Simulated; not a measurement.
# Fe4P2O10, PBE +U: a self-consistent calculation at fixed positions

Program: an electronic-structure code (development build), plane waves with its own PAW datasets. The cell matches entry 1545075 of the Crystallography Open Database, at 1.007 times its volume per atom.

## Input

Lengths are in Å, energies in eV and positions fractional. Keys for the starting density, mixing and convergence are left out.

```yaml
crystal:
  lattice:
    - [-2.68492422, 2.68492422, 6.26694481]
    - [2.68492422, -2.68492422, 6.26694481]
    - [2.68492422, 2.68492422, -6.26694481]
  atoms:
    - { symbol: Fe, position: [0.5, 0.5, 0.0], spin: 4.0 }
    - { symbol: Fe, position: [0.5, 0.0, 0.0], spin: -4.0 }
    - { symbol: Fe, position: [0.0, 0.5, 0.5], spin: 4.0 }
    - { symbol: Fe, position: [0.5, 0.5, 0.5], spin: -4.0 }
    - { symbol: P, position: [0.875, 0.125, 0.75] }
    - { symbol: P, position: [0.125, 0.875, 0.25] }
    - { symbol: O, position: [0.2947, 0.808, 0.4867] }
    - { symbol: O, position: [0.808, 0.8213, 0.5133] }
    - { symbol: O, position: [0.8213, 0.808, 0.0133] }
    - { symbol: O, position: [0.808, 0.2947, 0.9867] }
    - { symbol: O, position: [0.7053, 0.192, 0.5133] }
    - { symbol: O, position: [0.192, 0.7053, 0.0133] }
    - { symbol: O, position: [0.1787, 0.192, 0.9867] }
    - { symbol: O, position: [0.192, 0.1787, 0.4867] }
    - { symbol: O, position: [0.625, 0.375, 0.25] }
    - { symbol: O, position: [0.375, 0.625, 0.75] }
kpoints:
  mp_grid: { grid: [4, 4, 5], shift: [0.0, 0.0, 0.5] }
magnetization:
  spin_polarized: true
scf:
  occupations: { method: fermi_dirac, width: 0.0639 }
hamiltonian:
  pseudopotentials: { kind: paw }
  xc: pbe
  hubbard:
    projectors: all-electron-ortho-atomic
    sites: [{ species: Fe, l: d, u_eff: 4.04 }]
basis:
  ecutwfc: 420
```

## Result

- Free energy: -25103.3908 eV per cell, -1568.9619 eV per atom (its zero depends on the PAW datasets)
- Energy extrapolated to zero smearing: -25103.3853 eV per cell
- Valence electrons: 134
- k-points at the start of the run: 42
- Spin: collinear
- Total spin moment of the cell: about 0.0 μB

Electrons near each atom are the smooth valence density's integral over a sphere (radii in Å: Fe 1.40, P 1.39, O 0.95). The spheres may overlap, only waves up to 11 Å⁻¹ are summed, and the values aren't ionic charges. The spin moments are the program's own, from other spheres that don't overlap.

| Atom | Electrons | Spin moment, μB |
|---|---|---|
| Fe 1 | 15.56 | 3.62 |
| Fe 2 | 15.46 | -3.84 |
| Fe 3 | 15.46 | 3.84 |
| Fe 4 | 15.56 | -3.62 |
| P 5 | 10.06 | 0.00 |
| P 6 | 10.06 | 0.00 |
| O 7 | 5.96 | -0.07 |
| O 8 | 5.96 | 0.07 |
| O 9 | 5.96 | -0.07 |
| O 10 | 5.96 | 0.07 |
| O 11 | 5.96 | -0.07 |
| O 12 | 5.96 | 0.07 |
| O 13 | 5.96 | -0.07 |
| O 14 | 5.96 | 0.07 |
| O 15 | 5.70 | 0.00 |
| O 16 | 5.70 | 0.00 |

Long-wave Fourier components of the smooth valence density, as its integral over the cell times exp(-iG·r), in electrons:

| h k l | d, Å | Re | Im |
|---|---|---|---|
| 0 1 0 | 4.936 | -21.2 | 0.00 |
| 0 1 -1 | 4.936 | 21.1 | 0.00 |
| 1 0 0 | 4.936 | -21.2 | 0.00 |
| 1 0 -1 | 4.936 | -21.1 | 0.00 |
| 1 -1 0 | 3.797 | 0.15 | 0.00 |
| 1 2 -2 | 3.297 | -35.5 | 0.00 |
| 1 2 -1 | 3.297 | -35.3 | 0.00 |
| 2 1 -2 | 3.297 | -35.5 | 0.00 |
| 2 1 -1 | 3.297 | 35.3 | 0.00 |
| 0 2 -1 | 3.248 | -15.1 | 0.00 |
| 1 1 0 | 3.248 | 15.3 | 0.00 |
| 1 1 -2 | 3.248 | -15.0 | 0.00 |
| 2 0 -1 | 3.248 | 15.1 | 0.00 |
| 2 2 -2 | 3.134 | 37.3 | 0.00 |

This state isn't known to be the ground state.
